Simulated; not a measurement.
# As4, HSE06: a self-consistent calculation at fixed positions

Program: an electronic-structure code (development build), plane waves with its own PAW datasets. The cell is a known structure type with other elements put in, at an estimated volume. It was generated, and needn't be a real material.

## Input

Lengths are in Å, energies in eV and positions fractional. Keys for the starting density, mixing and convergence are left out.

```yaml
crystal:
  lattice:
    - [-3.557319, 0.0, 0.0]
    - [0.0, -4.707269, 0.0]
    - [1.77866, 0.0, 5.642274]
  atoms:
    - { symbol: As, position: [0.098, 0.91, 0.196] }
    - { symbol: As, position: [0.598, 0.59, 0.196] }
    - { symbol: As, position: [0.902, 0.09, 0.804] }
    - { symbol: As, position: [0.402, 0.41, 0.804] }
kpoints:
  mp_grid: { grid: [4, 3, 2], shift: [0, 0, 0] }
magnetization:
  spin_polarized: false
scf:
  occupations: { method: fermi_dirac, width: 0.0199 }
hamiltonian:
  pseudopotentials: { kind: paw }
  xc: hse06
basis:
  ecutwfc: 420
```

## Result

The hybrid ran on the mesh above. Its free energy and density were then corrected to a 5×4×3 mesh, by adding the change that a PBE run showed between the two meshes.

- Free energy: -19428.4879 eV per cell, -4857.1220 eV per atom (its zero depends on the PAW datasets)
- Valence electrons: 60
- k-points at the start of the run: 12
- Spin: not polarised

Electrons near each atom are the smooth valence density's integral over a sphere (radii in Å: As 1.40). The spheres may overlap, only waves up to 11 Å⁻¹ are summed, and the values aren't ionic charges.

| Atom | Electrons |
|---|---|
| As 1 | 14.29 |
| As 2 | 14.29 |
| As 3 | 14.29 |
| As 4 | 14.29 |

Long-wave Fourier components of the smooth valence density, as its integral over the cell times exp(-iG·r), in electrons:

| h k l | d, Å | Re | Im |
|---|---|---|---|
| 0 0 1 | 5.642 | 17.3 | 0.00 |
| 0 1 1 | 3.615 | 22.4 | 0.00 |
| 0 1 -1 | 3.615 | -22.4 | 0.00 |
| 0 0 2 | 2.821 | -29.9 | 0.00 |
| 1 1 0 | 2.752 | 26.2 | 0.00 |
| 1 1 -1 | 2.752 | 26.2 | 0.00 |
| 1 -1 0 | 2.752 | 26.2 | 0.00 |
| 1 -1 -1 | 2.752 | 26.2 | 0.00 |
| 0 1 2 | 2.420 | 11.7 | 0.00 |
| 0 1 -2 | 2.420 | -11.7 | 0.00 |
| 0 2 0 | 2.354 | 14.3 | 0.00 |
| 1 1 1 | 2.265 | -7.56 | 0.00 |
| 1 1 -2 | 2.265 | -7.56 | 0.00 |
| 1 -1 1 | 2.265 | -7.56 | 0.00 |

This state isn't known to be the ground state.
